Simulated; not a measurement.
# Ag4Hg2S4, r2SCAN: a self-consistent calculation at fixed positions

Program: an electronic-structure code (development build), plane waves with its own PAW datasets. The cell is disordered. It was generated, and needn't be a real material.

## Input

Lengths are in Å, energies in eV and positions fractional. Keys for the starting density, mixing and convergence are left out.

```yaml
crystal:
  lattice:
    - [6.750221, 0.09828, 0.450494]
    - [0.758675, 6.288327, -0.092027]
    - [0.395097, 0.701686, 5.344947]
  atoms:
    - { symbol: Ag, position: [0.001971, 0.104856, 0.932622] }
    - { symbol: Ag, position: [0.316529, 0.899189, 0.274917] }
    - { symbol: Ag, position: [0.574246, 0.075595, 0.805895] }
    - { symbol: Ag, position: [0.977318, 0.313448, 0.407612] }
    - { symbol: Hg, position: [0.365629, 0.440153, 0.503084] }
    - { symbol: Hg, position: [0.683739, 0.629092, 0.67356] }
    - { symbol: S, position: [0.705489, 0.984197, 0.319524] }
    - { symbol: S, position: [0.0816, 0.733043, 0.695323] }
    - { symbol: S, position: [0.650519, 0.365646, 0.1137] }
    - { symbol: S, position: [0.854387, 0.671363, 0.091763] }
kpoints:
  mp_grid: { grid: [3, 3, 4], shift: [0.0, 0.5, 0.5] }
magnetization:
  spin_polarized: false
scf:
  occupations: { method: fermi_dirac }
  lower_state_search: "off"
hamiltonian:
  pseudopotentials: { kind: paw }
  xc: r2scan
basis:
  ecutwfc: 500
```

## Result

- Free energy: -61690.1201 eV per cell, -6169.0120 eV per atom (its zero depends on the PAW datasets)
- Energy extrapolated to zero smearing: -61690.0657 eV per cell
- Valence electrons: 140
- k-points at the start of the run: 18
- Spin: not polarised

Electrons near each atom are the smooth valence density's integral over a sphere (radii in Å: Ag 1.40, Hg 1.40, S 1.32). The spheres may overlap, only waves up to 11 Å⁻¹ are summed, and the values aren't ionic charges.

| Atom | Electrons |
|---|---|
| Ag 1 | 17.88 |
| Ag 2 | 17.87 |
| Ag 3 | 17.90 |
| Ag 4 | 17.89 |
| Hg 5 | 18.55 |
| Hg 6 | 18.59 |
| S 7 | 5.16 |
| S 8 | 5.14 |
| S 9 | 5.19 |
| S 10 | 5.14 |

Long-wave Fourier components of the smooth valence density, as its integral over the cell times exp(-iG·r), in electrons:

| h k l | d, Å | Re | Im |
|---|---|---|---|
| 1 0 0 | 6.652 | -4.08 | 7.56 |
| 0 1 0 | 6.243 | 5.95 | -11.5 |
| 0 0 1 | 5.321 | -16.7 | 7.03 |
| 1 1 0 | 4.846 | 2.01 | -19.5 |
| 1 0 1 | 4.438 | -12.0 | 1.73 |
| 1 -1 0 | 4.306 | 2.11 | 9.58 |
| 0 1 1 | 4.281 | 31.4 | -3.16 |
| 1 1 1 | 3.942 | -10.0 | -7.38 |
| 1 0 -1 | 3.921 | 31.7 | 20.9 |
| 0 1 -1 | 3.852 | 33.2 | 1.19 |
| 1 -1 1 | 3.361 | -1.84 | 7.20 |
| 1 -1 -1 | 3.334 | -5.83 | -27.4 |
| 2 0 0 | 3.326 | 12.1 | 1.84 |
| 1 1 -1 | 3.307 | 23.2 | 6.98 |

This state isn't known to be the ground state.
